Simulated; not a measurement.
# BaAg2S2, PBE0: a self-consistent calculation at fixed positions

Program: an electronic-structure code (development build), plane waves with its own PAW datasets. The cell matches entry 1509711 of the Crystallography Open Database, at 1.028 times its volume per atom.

## Input

Lengths are in Å, energies in eV and positions fractional. Keys for the starting density, mixing and convergence are left out.

```yaml
crystal:
  lattice:
    - [4.426443, 0.0, 0.0]
    - [-2.213222, 3.833415, 0.0]
    - [0.0, 0.0, 7.260335]
  atoms:
    - { symbol: Ba, position: [0.0, 0.0, 0.0] }
    - { symbol: Ag, position: [0.3333, 0.6667, 0.6225] }
    - { symbol: Ag, position: [0.6667, 0.3333, 0.3775] }
    - { symbol: S, position: [0.3333, 0.6667, 0.2529] }
    - { symbol: S, position: [0.6667, 0.3333, 0.7471] }
kpoints:
  mp_grid: { grid: [3, 3, 2], shift: [0, 0, 0] }
magnetization:
  spin_polarized: false
scf:
  occupations: { method: fermi_dirac, width: 0.012 }
hamiltonian:
  pseudopotentials: { kind: paw }
  xc: pbe0
basis:
  ecutwfc: 420
```

## Result

The hybrid ran on the mesh above. Its free energy and density were then corrected to a 5×5×3 mesh, by adding the change that a PBE run showed between the two meshes.

- Free energy: -22950.2712 eV per cell, -4590.0542 eV per atom (its zero depends on the PAW datasets)
- Valence electrons: 60
- k-points at the start of the run: 8
- Spin: not polarised

Electrons near each atom are the smooth valence density's integral over a sphere (radii in Å: Ba 1.40, Ag 1.40, S 1.32). The spheres may overlap, only waves up to 11 Å⁻¹ are summed, and the values aren't ionic charges.

| Atom | Electrons |
|---|---|
| Ba 1 | 7.36 |
| Ag 2 | 17.97 |
| Ag 3 | 17.97 |
| S 4 | 5.33 |
| S 5 | 5.33 |

Long-wave Fourier components of the smooth valence density, as its integral over the cell times exp(-iG·r), in electrons:

| h k l | d, Å | Re | Im |
|---|---|---|---|
| 0 0 1 | 7.260 | -17.4 | 0.00 |
| 0 1 0 | 3.833 | -13.4 | 0.00 |
| 1 0 0 | 3.833 | -13.4 | 0.00 |
| 1 -1 0 | 3.833 | -13.4 | 0.00 |
| 0 0 2 | 3.630 | -1.56 | 0.00 |
| 0 1 1 | 3.390 | 3.10 | 0.00 |
| 0 1 -1 | 3.390 | 25.0 | 0.00 |
| 1 0 1 | 3.390 | 25.0 | 0.00 |
| 1 0 -1 | 3.390 | 3.10 | 0.00 |
| 1 -1 1 | 3.390 | 3.11 | 0.00 |
| 1 -1 -1 | 3.390 | 25.0 | 0.00 |
| 0 1 2 | 2.636 | 24.1 | 0.00 |
| 0 1 -2 | 2.636 | -15.5 | 0.00 |
| 1 0 2 | 2.636 | -15.5 | 0.00 |

This state isn't known to be the ground state.
